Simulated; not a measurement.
# Sn8O16, LDA +U: a self-consistent calculation at fixed positions

Program: an electronic-structure code (development build), plane waves with its own PAW datasets. The cell is a crystal's, with a point defect. It was generated, and needn't be a real material.

## Input

Lengths are in Å, energies in eV and positions fractional. Keys for the starting density, mixing and convergence are left out.

```yaml
crystal:
  lattice:
    - [4.72035585, 4.72035585, 0.0]
    - [-4.72035585, 4.72035585, 0.0]
    - [0.0, 0.0, 6.23086972]
  atoms:
    - { symbol: Sn, position: [0.0, 0.01092815, 0.013938967] }
    - { symbol: Sn, position: [0.0, 0.01092815, 0.486061033] }
    - { symbol: Sn, position: [0.5, 0.5, 0.0] }
    - { symbol: Sn, position: [0.5, 0.5, 0.5] }
    - { symbol: Sn, position: [0.5, 0.0, 0.25] }
    - { symbol: Sn, position: [0.5, 0.0, 0.75] }
    - { symbol: Sn, position: [0.0, 0.5, 0.25] }
    - { symbol: Sn, position: [0.0, 0.483008999, 0.75] }
    - { symbol: O, position: [0.304, 0.0, 0.0] }
    - { symbol: O, position: [0.304, 0.0, 0.5] }
    - { symbol: O, position: [0.804, 0.5, 0.0] }
    - { symbol: O, position: [0.804, 0.5, 0.5] }
    - { symbol: O, position: [0.696, 0.0, 0.0] }
    - { symbol: O, position: [0.696, 0.0, 0.5] }
    - { symbol: O, position: [0.196, 0.5, 0.0] }
    - { symbol: O, position: [0.196, 0.5, 0.5] }
    - { symbol: O, position: [0.5, 0.696, 0.25] }
    - { symbol: O, position: [0.5, 0.696, 0.75] }
    - { symbol: O, position: [0.0, 0.196, 0.25] }
    - { symbol: O, position: [0.0, 0.196, 0.75] }
    - { symbol: O, position: [0.5, 0.304, 0.25] }
    - { symbol: O, position: [0.5, 0.304, 0.75] }
    - { symbol: O, position: [0.0, 0.804, 0.25] }
    - { symbol: O, position: [0.0, 0.804, 0.75], spin: 1.0 }
kpoints:
  mp_grid: { grid: [3, 3, 3], shift: [0.5, 0.5, 0.0] }
magnetization:
  spin_polarized: true
scf:
  occupations: { method: fermi_dirac, width: 0.0368 }
hamiltonian:
  pseudopotentials: { kind: paw }
  xc: lda
  hubbard:
    projectors: all-electron-ortho-atomic
    sites: [{ species: O, l: p, u_eff: 8.06 }]
basis:
  ecutwfc: 420
total_charge: 1
```

## Result

- Free energy: -55884.1987 eV per cell, -2328.5083 eV per atom (its zero depends on the PAW datasets)
- Energy extrapolated to zero smearing: -55884.1987 eV per cell
- Valence electrons: 207
- k-points at the start of the run: 8
- Spin: collinear

Electrons near each atom are the smooth valence density's integral over a sphere (radii in Å: Sn 1.40, O 0.95). The spheres may overlap, only waves up to 11 Å⁻¹ are summed, and the values aren't ionic charges. The spin moments are the program's own, from other spheres that don't overlap.

| Atom | Electrons | Spin moment, μB |
|---|---|---|
| Sn 1 | 12.82 | 0.00 |
| Sn 2 | 12.82 | 0.00 |
| Sn 3 | 12.76 | 0.00 |
| Sn 4 | 12.76 | 0.00 |
| Sn 5 | 12.76 | 0.00 |
| Sn 6 | 12.77 | 0.00 |
| Sn 7 | 12.76 | 0.00 |
| Sn 8 | 12.83 | 0.00 |
| O 9 | 5.86 | 0.01 |
| O 10 | 5.86 | 0.01 |
| O 11 | 5.86 | 0.00 |
| O 12 | 5.86 | 0.00 |
| O 13 | 5.86 | 0.01 |
| O 14 | 5.86 | 0.01 |
| O 15 | 5.86 | 0.00 |
| O 16 | 5.86 | 0.00 |
| O 17 | 5.86 | 0.00 |
| O 18 | 5.86 | 0.00 |
| O 19 | 5.96 | 0.00 |
| O 20 | 5.90 | 0.00 |
| O 21 | 5.86 | 0.00 |
| O 22 | 5.86 | 0.00 |
| O 23 | 5.87 | 0.00 |
| O 24 | 5.51 | 0.86 |

Long-wave Fourier components of the smooth valence density, as its integral over the cell times exp(-iG·r), in electrons:

| h k l | d, Å | Re | Im |
|---|---|---|---|
| 0 1 0 | 6.676 | -0.13 | -3.08 |
| 1 0 0 | 6.676 | -0.33 | 0.00 |
| 0 0 1 | 6.231 | 0.00 | -2.29 |
| 1 1 0 | 4.720 | -0.09 | -2.78 |
| 1 -1 0 | 4.720 | -0.09 | 2.78 |
| 0 1 1 | 4.555 | 1.32 | -1.85 |
| 0 1 -1 | 4.555 | -1.32 | 1.85 |
| 1 0 1 | 4.555 | 0.00 | -2.09 |
| 1 0 -1 | 4.555 | 0.00 | 2.09 |
| 1 1 1 | 3.763 | 1.17 | -1.68 |
| 1 1 -1 | 3.763 | -1.17 | 1.68 |
| 1 -1 1 | 3.763 | -1.17 | -1.68 |
| 1 -1 -1 | 3.763 | 1.17 | 1.68 |
| 0 2 0 | 3.338 | 77.4 | -0.76 |

This state isn't known to be the ground state.
